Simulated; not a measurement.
# PbSnNa2S4, a composed functional: a self-consistent calculation at fixed positions

Program: an electronic-structure code (development build), plane waves with its own PAW datasets. The cell is a known structure type with other elements put in, then strained and with its atoms displaced. It was generated, and needn't be a real material.

## Input

Lengths are in Å, energies in eV and positions fractional. Keys for the starting density, mixing and convergence are left out.

```yaml
crystal:
  lattice:
    - [4.75153, 4.742572, 0.013519]
    - [4.783363, -4.773936, 0.039059]
    - [4.748254, -0.00303, -4.727884]
  atoms:
    - { symbol: Pb, position: [0.930464, 0.008676, 0.526746] }
    - { symbol: Sn, position: [0.255556, 0.767266, 0.935865] }
    - { symbol: Na, position: [0.810634, 0.277252, 0.943966] }
    - { symbol: Na, position: [0.569655, 0.479538, 0.491145] }
    - { symbol: S, position: [0.590373, 0.826547, 0.986503] }
    - { symbol: S, position: [0.185859, 0.432626, 0.935615] }
    - { symbol: S, position: [0.373483, 0.070704, 0.542312] }
    - { symbol: S, position: [0.982472, 0.673612, 0.391292] }
kpoints:
  mp_grid: { grid: [4, 3, 4], shift: [0.0, 0.0, 0.0] }
magnetization:
  spin_polarized: false
scf:
  occupations: { method: fermi_dirac }
  lower_state_search: "off"
hamiltonian:
  pseudopotentials: { kind: paw }
  xc: { exchange: r2scan, correlation: pbesol }
basis:
  ecutwfc: 500
```

## Result

- Free energy: -24603.4413 eV per cell, -3075.4302 eV per atom (its zero depends on the PAW datasets)
- Energy extrapolated to zero smearing: -24603.4413 eV per cell
- Valence electrons: 70
- k-points at the start of the run: 26
- Spin: not polarised

Electrons near each atom are the smooth valence density's integral over a sphere (radii in Å: Pb 1.40, Sn 1.40, Na 1.40, S 1.32). The spheres may overlap, only waves up to 11 Å⁻¹ are summed, and the values aren't ionic charges.

| Atom | Electrons |
|---|---|
| Pb 1 | 12.03 |
| Sn 2 | 12.68 |
| Na 3 | 8.18 |
| Na 4 | 8.29 |
| S 5 | 5.52 |
| S 6 | 5.46 |
| S 7 | 5.62 |
| S 8 | 5.42 |

Long-wave Fourier components of the smooth valence density, as its integral over the cell times exp(-iG·r), in electrons:

| h k l | d, Å | Re | Im |
|---|---|---|---|
| 0 1 0 | 5.536 | 3.05 | 6.46 |
| 1 0 0 | 5.492 | 4.71 | -0.91 |
| 0 1 1 | 5.481 | -5.59 | 9.07 |
| 1 0 1 | 5.476 | 0.92 | -10.8 |
| 1 1 1 | 4.767 | 0.89 | -1.02 |
| 1 -1 0 | 4.758 | -5.10 | 2.23 |
| 0 0 1 | 4.754 | -0.25 | 8.59 |
| 1 1 0 | 3.382 | 18.9 | -1.88 |
| 0 2 1 | 3.379 | -32.8 | 10.3 |
| 1 -1 1 | 3.372 | -29.1 | 7.57 |
| 2 0 1 | 3.357 | -28.0 | -11.9 |
| 1 -1 -1 | 3.354 | -21.5 | 16.5 |
| 1 1 2 | 3.350 | 17.1 | 2.58 |
| 1 2 1 | 2.888 | 0.52 | -1.00 |

This state isn't known to be the ground state.
